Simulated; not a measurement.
# LiAg4Cd4, a composed functional: a self-consistent calculation at fixed positions

Program: an electronic-structure code (development build), plane waves with its own PAW datasets. The cell is a stack of two films. It was generated, and needn't be a real material.

## Input

Lengths are in Å, energies in eV and positions fractional. Keys for the starting density, mixing and convergence are left out.

```yaml
crystal:
  lattice:
    - [3.193136, 0.006267, -0.028997]
    - [-0.512595, -3.132115, -0.019492]
    - [-0.165378, 0.141246, 18.214041]
  atoms:
    - { symbol: Li, position: [0.279332, 0.379445, 0.05877] }
    - { symbol: Ag, position: [0.921278, 0.314453, 0.192493] }
    - { symbol: Ag, position: [0.921894, 0.320211, 0.401858] }
    - { symbol: Ag, position: [0.936703, 0.309923, 0.609345] }
    - { symbol: Ag, position: [0.923359, 0.330076, 0.819016] }
    - { symbol: Cd, position: [0.421432, 0.837893, 0.297126] }
    - { symbol: Cd, position: [0.404164, 0.815707, 0.506572] }
    - { symbol: Cd, position: [0.424543, 0.824402, 0.710892] }
    - { symbol: Cd, position: [0.40508, 0.832649, 0.918983] }
kpoints:
  mp_grid: { grid: [6, 6, 1], shift: [0.0, 0.5, 0.5] }
magnetization:
  spin_polarized: false
scf:
  occupations: { method: fermi_dirac, width: 0.0351 }
  lower_state_search: "off"
hamiltonian:
  pseudopotentials: { kind: paw }
  xc:
    exchange: { pbe: { weight: 1.0, kappa: 0.965, mu: 0.1161 } }
    correlation: lyp
basis:
  ecutwfc: 420
```

## Result

- Free energy: -62886.1191 eV per cell, -6987.3466 eV per atom (its zero depends on the PAW datasets)
- Energy extrapolated to zero smearing: -62886.1140 eV per cell
- Valence electrons: 159
- k-points at the start of the run: 18
- Spin: not polarised

Electrons near each atom are the smooth valence density's integral over a sphere (radii in Å: Li 1.40, Ag 1.40, Cd 1.40). The spheres may overlap, only waves up to 11 Å⁻¹ are summed, and the values aren't ionic charges.

| Atom | Electrons |
|---|---|
| Li 1 | 2.45 |
| Ag 2 | 17.97 |
| Ag 3 | 18.08 |
| Ag 4 | 18.11 |
| Ag 5 | 18.09 |
| Cd 6 | 18.79 |
| Cd 7 | 18.80 |
| Cd 8 | 18.79 |
| Cd 9 | 18.75 |

Long-wave Fourier components of the smooth valence density, as its integral over the cell times exp(-iG·r), in electrons:

| h k l | d, Å | Re | Im |
|---|---|---|---|
| 0 0 1 | 18.210 | -25.6 | 10.2 |
| 0 0 2 | 9.105 | -17.3 | 15.6 |
| 0 0 3 | 6.070 | -8.71 | 18.0 |
| 0 0 4 | 4.553 | -2.88 | 12.2 |
| 0 0 5 | 3.642 | -3.39 | 3.77 |
| 1 0 0 | 3.150 | -1.23 | -6.97 |
| 0 1 0 | 3.131 | 2.83 | 0.33 |
| 1 0 -1 | 3.114 | -6.06 | 4.07 |
| 0 1 -1 | 3.094 | 6.79 | -2.26 |
| 1 0 1 | 3.093 | 1.82 | -6.81 |
| 0 1 1 | 3.078 | -8.06 | 2.54 |
| 0 0 6 | 3.035 | 0.28 | -3.89 |
| 1 0 -2 | 2.996 | -10.3 | 1.49 |
| 0 1 -2 | 2.975 | 12.0 | 1.88 |

This state isn't known to be the ground state.
